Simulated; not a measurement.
# AgTlN2, PBE: a self-consistent calculation at fixed positions

Program: an electronic-structure code (development build), plane waves with its own PAW datasets. The cell is a known structure type with other elements put in, at an estimated volume. It was generated, and needn't be a real material.

## Input

Lengths are in Å, energies in eV and positions fractional. Keys for the starting density, mixing and convergence are left out.

```yaml
crystal:
  lattice:
    - [0.0, 3.16743, 0.0]
    - [3.16743, 0.0, 0.0]
    - [1.583715, 1.583715, -6.149016]
  atoms:
    - { symbol: Ag, position: [0.75, 0.25, 0.5] }
    - { symbol: Tl, position: [0.0, 0.0, 0.0] }
    - { symbol: "N", position: [0.369, 0.369, 0.262] }
    - { symbol: "N", position: [0.631, 0.631, 0.738] }
kpoints:
  mp_grid: { grid: [6, 6, 3], shift: [0.0, 0.0, 0.5] }
magnetization:
  spin_polarized: false
scf:
  occupations: { method: fermi_dirac }
  lower_state_search: "off"
hamiltonian:
  pseudopotentials: { kind: paw }
  xc: pbe
basis:
  ecutwfc: 420
```

## Result

- Free energy: -19795.6911 eV per cell, -4948.9228 eV per atom (its zero depends on the PAW datasets)
- Energy extrapolated to zero smearing: -19795.6300 eV per cell
- Valence electrons: 42
- k-points at the start of the run: 34
- Spin: not polarised

Electrons near each atom are the smooth valence density's integral over a sphere (radii in Å: Ag 1.40, Tl 1.40, N 1.02). The spheres may overlap, only waves up to 11 Å⁻¹ are summed, and the values aren't ionic charges.

| Atom | Electrons |
|---|---|
| Ag 1 | 18.20 |
| Tl 2 | 11.15 |
| N 3 | 4.48 |
| N 4 | 4.48 |

Long-wave Fourier components of the smooth valence density, as its integral over the cell times exp(-iG·r), in electrons:

| h k l | d, Å | Re | Im |
|---|---|---|---|
| 0 0 1 | 6.149 | -6.76 | 0.00 |
| 0 0 2 | 3.075 | 13.1 | 0.00 |
| 0 1 0 | 3.067 | 2.42 | -12.7 |
| 0 1 1 | 3.067 | 2.42 | 12.7 |
| 1 0 0 | 3.067 | 2.42 | 12.7 |
| 1 0 1 | 3.067 | 2.42 | -12.7 |
| 0 1 2 | 2.506 | 9.84 | -10.8 |
| 0 1 -1 | 2.506 | 9.84 | 10.8 |
| 1 0 2 | 2.506 | 9.84 | 10.8 |
| 1 0 -1 | 2.506 | 9.84 | -10.8 |
| 1 1 1 | 2.240 | -0.20 | 0.00 |
| 1 -1 0 | 2.240 | -0.20 | 0.00 |
| 1 1 0 | 2.104 | 12.9 | 0.00 |
| 1 1 2 | 2.104 | 12.9 | 0.00 |

This state isn't known to be the ground state.
